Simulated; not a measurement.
# Ru2LiO6Ag3, a composed functional: a self-consistent calculation at fixed positions

Program: an electronic-structure code (development build), plane waves with its own PAW datasets. The cell is a slab in vacuum. It was generated, and needn't be a real material.

## Input

Lengths are in Å, energies in eV and positions fractional. Keys for the starting density, mixing and convergence are left out.

```yaml
crystal:
  lattice:
    - [5.220753, 0.0, 0.0]
    - [-2.558309, -4.560173, 0.0]
    - [0.0, 0.0, 18.69775]
  atoms:
    - { symbol: Ru, position: [0.959541, 0.640774, 0.23574] }
    - { symbol: Ru, position: [0.574619, 0.942783, 0.232184] }
    - { symbol: Li, position: [0.251996, 0.272669, 0.225007] }
    - { symbol: O, position: [0.557024, 0.582062, 0.162887] }
    - { symbol: O, position: [0.912268, 0.976822, 0.280448] }
    - { symbol: O, position: [0.271475, 0.973792, 0.164501] }
    - { symbol: O, position: [0.625752, 0.320135, 0.277964] }
    - { symbol: O, position: [0.214611, 0.626495, 0.281089] }
    - { symbol: O, position: [0.926306, 0.276752, 0.166969] }
    - { symbol: Ag, position: [0.248268, 0.921131, 0.049789] }
    - { symbol: Ag, position: [0.92272, 0.274459, 0.052217] }
    - { symbol: Ag, position: [0.581279, 0.547714, 0.058014] }
kpoints:
  mp_grid: { grid: [4, 4, 1], shift: [0.5, 0.0, 0.0] }
magnetization:
  spin_polarized: false
scf:
  occupations: { method: fermi_dirac }
  lower_state_search: "off"
hamiltonian:
  pseudopotentials: { kind: paw }
  xc: { exchange: { rpw86: 0.38, rpbe: 0.62 }, correlation: pbe }
basis:
  ecutwfc: 420
```

## Result

- Free energy: -38258.1666 eV per cell, -3188.1806 eV per atom (its zero depends on the PAW datasets)
- Energy extrapolated to zero smearing: -38258.0267 eV per cell
- Valence electrons: 128
- k-points at the start of the run: 8
- Spin: not polarised

Electrons near each atom are the smooth valence density's integral over a sphere (radii in Å: Ru 1.40, Li 1.40, O 0.95, Ag 1.40). The spheres may overlap, only waves up to 11 Å⁻¹ are summed, and the values aren't ionic charges.

| Atom | Electrons |
|---|---|
| Ru 1 | 16.17 |
| Ru 2 | 15.33 |
| Li 3 | 3.73 |
| O 4 | 5.57 |
| O 5 | 5.61 |
| O 6 | 5.58 |
| O 7 | 5.61 |
| O 8 | 5.91 |
| O 9 | 5.55 |
| Ag 10 | 17.93 |
| Ag 11 | 17.95 |
| Ag 12 | 18.08 |

Long-wave Fourier components of the smooth valence density, as the integral over the cell of the density times exp(-iG·r), in electrons:

| h k l | d, Å | Re | Im |
|---|---|---|---|
| 0 0 1 | 18.698 | 62.5 | -85.7 |
| 0 0 2 | 9.349 | -14.1 | -49.5 |
| 0 0 3 | 6.233 | 9.97 | -0.91 |
| 0 0 4 | 4.674 | 38.5 | -32.1 |
| 0 1 0 | 4.560 | -1.11 | 6.11 |
| 1 0 0 | 4.553 | 2.22 | 6.12 |
| 1 -1 0 | 4.509 | -13.3 | -6.40 |
| 0 1 1 | 4.430 | 5.84 | -3.69 |
| 0 1 -1 | 4.430 | -11.1 | -2.44 |
| 1 0 1 | 4.424 | 6.44 | -2.69 |
| 1 0 -1 | 4.424 | -7.77 | 0.60 |
| 1 -1 1 | 4.383 | -5.09 | 7.40 |
| 1 -1 -1 | 4.383 | 1.29 | -16.0 |
| 0 1 2 | 4.099 | -5.76 | -9.92 |

This state isn't known to be the ground state.
